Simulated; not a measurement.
# Fe2K2Se4, LDA with spin-orbit coupling: a self-consistent calculation at fixed positions

Program: an electronic-structure code (development build), plane waves with its own PAW datasets. The cell is a known structure type with other elements put in, at an estimated volume. It was generated, and needn't be a real material.

## Input

Lengths are in Å, energies in eV and positions fractional. Keys for the starting density, mixing and convergence are left out.

```yaml
crystal:
  lattice:
    - [3.66493517, 5.84105503, 0.0]
    - [3.66493517, -5.84105503, 0.0]
    - [2.22274056, 0.0, -5.16114395]
  atoms:
    - { symbol: Fe, position: [0.999, 0.001, 0.75], spin: 4, spin_axis: [0.39555, 0.0, -0.91845] }
    - { symbol: Fe, position: [0.001, 0.999, 0.25], spin: -4, spin_axis: [0.39555, 0.0, -0.91845] }
    - { symbol: K, position: [0.35, 0.65, 0.75] }
    - { symbol: K, position: [0.65, 0.35, 0.25] }
    - { symbol: Se, position: [0.313, 0.083, 0.878] }
    - { symbol: Se, position: [0.917, 0.687, 0.622] }
    - { symbol: Se, position: [0.687, 0.917, 0.122] }
    - { symbol: Se, position: [0.083, 0.313, 0.378] }
kpoints:
  mp_grid: { grid: [3, 3, 4], shift: [0.5, 0.5, 0.5] }
magnetization:
  noncollinear: true
  spin_orbit: true
scf:
  occupations: { method: methfessel_paxton, width: 0.093 }
hamiltonian:
  pseudopotentials: { kind: paw_fr }
  xc: lda
basis:
  ecutwfc: 420
```

## Result

- Free energy: -33371.5376 eV per cell, -4171.4422 eV per atom (its zero depends on the PAW datasets)
- Energy extrapolated to zero smearing: -33371.5376 eV per cell
- Valence electrons: 114
- k-points at the start of the run: 24
- Spin: spinor wavefunctions
- Total spin moment of the cell: about (0.0, 0.0, 0.0) μB

Electrons near each atom are the smooth valence density's integral over a sphere (radii in Å: Fe 1.40, K 1.40, Se 1.40). The spheres may overlap, only waves up to 11 Å⁻¹ are summed, and the values aren't ionic charges. The spin moments are the program's own, under a smooth weight round each atom that overlaps its neighbours', so an atom can show some of a neighbour's spin and they needn't add up to the total.

| Atom | Electrons | Spin moment (x, y, z), μB |
|---|---|---|
| Fe 1 | 15.70 | -1.76, 0.00, -1.98 |
| Fe 2 | 15.70 | 1.76, 0.00, 1.98 |
| K 3 | 7.81 | 0.00, 0.00, 0.00 |
| K 4 | 7.81 | 0.00, 0.00, 0.00 |
| Se 5 | 15.05 | -0.02, 0.00, -0.02 |
| Se 6 | 15.05 | -0.02, 0.00, -0.02 |
| Se 7 | 15.05 | 0.02, 0.00, 0.02 |
| Se 8 | 15.05 | 0.02, 0.00, 0.02 |

Long-wave Fourier components of the smooth valence density, as its integral over the cell times exp(-iG·r), in electrons:

| h k l | d, Å | Re | Im |
|---|---|---|---|
| 1 -1 0 | 5.841 | 31.4 | 0.00 |
| 0 1 0 | 5.833 | 33.9 | 0.00 |
| 1 0 0 | 5.833 | 33.9 | 0.00 |
| 1 0 1 | 4.758 | -5.70 | 0.00 |
| 0 1 1 | 4.758 | 5.70 | 0.00 |
| 1 -1 1 | 3.868 | 22.6 | 0.00 |
| 1 -1 -1 | 3.868 | -22.6 | 0.00 |
| 1 -2 0 | 3.371 | 26.1 | 0.00 |
| 2 -1 0 | 3.371 | 26.1 | 0.00 |
| 1 1 0 | 3.366 | -1.83 | 0.00 |
| 0 1 -1 | 3.339 | 36.6 | 0.00 |
| 1 0 -1 | 3.339 | -36.6 | 0.00 |
| 1 -2 -1 | 3.119 | 14.1 | 0.00 |
| 2 -1 1 | 3.119 | -14.1 | 0.00 |

This state isn't known to be the ground state.
